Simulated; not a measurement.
# Hg2F2Al2W2O8, PBE: a self-consistent calculation at fixed positions

Program: an electronic-structure code (development build), plane waves with its own PAW datasets. The cell is a stack of two films. It was generated, and needn't be a real material.

## Input

Lengths are in Å, energies in eV and positions fractional. Keys for the starting density, mixing and convergence are left out.

```yaml
crystal:
  lattice:
    - [5.7964, -0.101361, 0.050763]
    - [0.571674, 4.017534, 0.011968]
    - [0.076552, 0.01356, 8.792842]
  atoms:
    - { symbol: Hg, position: [0.547521, 0.918743, 0.039735] }
    - { symbol: Hg, position: [0.931715, 0.753153, 0.118906] }
    - { symbol: F, position: [0.963427, 0.202172, 0.330845] }
    - { symbol: F, position: [0.335071, 0.530076, 0.198979] }
    - { symbol: Al, position: [0.94933, 0.383985, 0.539307] }
    - { symbol: Al, position: [0.641846, 0.372846, 0.835073] }
    - { symbol: W, position: [0.125003, 0.868481, 0.853041] }
    - { symbol: W, position: [0.454757, 0.884018, 0.526062] }
    - { symbol: O, position: [0.647222, 0.570833, 0.608594] }
    - { symbol: O, position: [0.218875, 0.168559, 0.439758] }
    - { symbol: O, position: [0.918725, 0.174664, 0.737548] }
    - { symbol: O, position: [0.364788, 0.587093, 0.924086] }
    - { symbol: O, position: [0.725973, 0.09868, 0.458871] }
    - { symbol: O, position: [0.838427, 0.662839, 0.909538] }
    - { symbol: O, position: [0.134273, 0.681518, 0.630019] }
    - { symbol: O, position: [0.43324, 0.084999, 0.741154] }
kpoints:
  mp_grid: { grid: [3, 5, 2], shift: [0.5, 0.5, 0.0] }
magnetization:
  spin_polarized: false
scf:
  occupations: { method: cold, width: 0.0125 }
  lower_state_search: "off"
hamiltonian:
  pseudopotentials: { kind: paw }
  xc: pbe
basis:
  ecutwfc: 420
```

## Result

- Free energy: -55618.5840 eV per cell, -3476.1615 eV per atom (its zero depends on the PAW datasets)
- Energy extrapolated to zero smearing: -55618.5839 eV per cell
- Valence electrons: 136
- k-points at the start of the run: 16
- Spin: not polarised

Electrons near each atom are the smooth valence density's integral over a sphere (radii in Å: Hg 1.40, F 0.96, Al 1.40, W 1.40, O 0.95). The spheres may overlap, only waves up to 11 Å⁻¹ are summed, and the values aren't ionic charges.

| Atom | Electrons |
|---|---|
| Hg 1 | 18.95 |
| Hg 2 | 18.89 |
| F 3 | 6.70 |
| F 4 | 6.59 |
| Al 5 | 3.29 |
| Al 6 | 3.18 |
| W 7 | 13.03 |
| W 8 | 13.19 |
| O 9 | 5.94 |
| O 10 | 5.77 |
| O 11 | 5.84 |
| O 12 | 5.87 |
| O 13 | 5.64 |
| O 14 | 5.89 |
| O 15 | 5.70 |
| O 16 | 5.69 |

Long-wave Fourier components of the smooth valence density, as its integral over the cell times exp(-iG·r), in electrons:

| h k l | d, Å | Re | Im |
|---|---|---|---|
| 0 0 1 | 8.792 | 14.5 | 6.67 |
| 1 0 0 | 5.752 | -0.39 | 0.14 |
| 1 0 1 | 4.851 | 8.83 | 0.54 |
| 1 0 -1 | 4.777 | -2.43 | 9.73 |
| 0 0 2 | 4.396 | 17.5 | -11.7 |
| 0 1 0 | 4.027 | 20.8 | 28.3 |
| 0 1 1 | 3.666 | -1.83 | 30.0 |
| 0 1 -1 | 3.656 | 1.02 | 24.5 |
| 1 0 2 | 3.522 | -12.4 | 15.2 |
| 1 1 0 | 3.509 | -7.71 | 2.46 |
| 1 0 -2 | 3.465 | -29.4 | 0.39 |
| 1 1 1 | 3.274 | 1.38 | 26.1 |
| 1 1 -1 | 3.244 | -17.6 | 9.93 |
| 1 -1 0 | 3.123 | -7.62 | 3.56 |

This state isn't known to be the ground state.
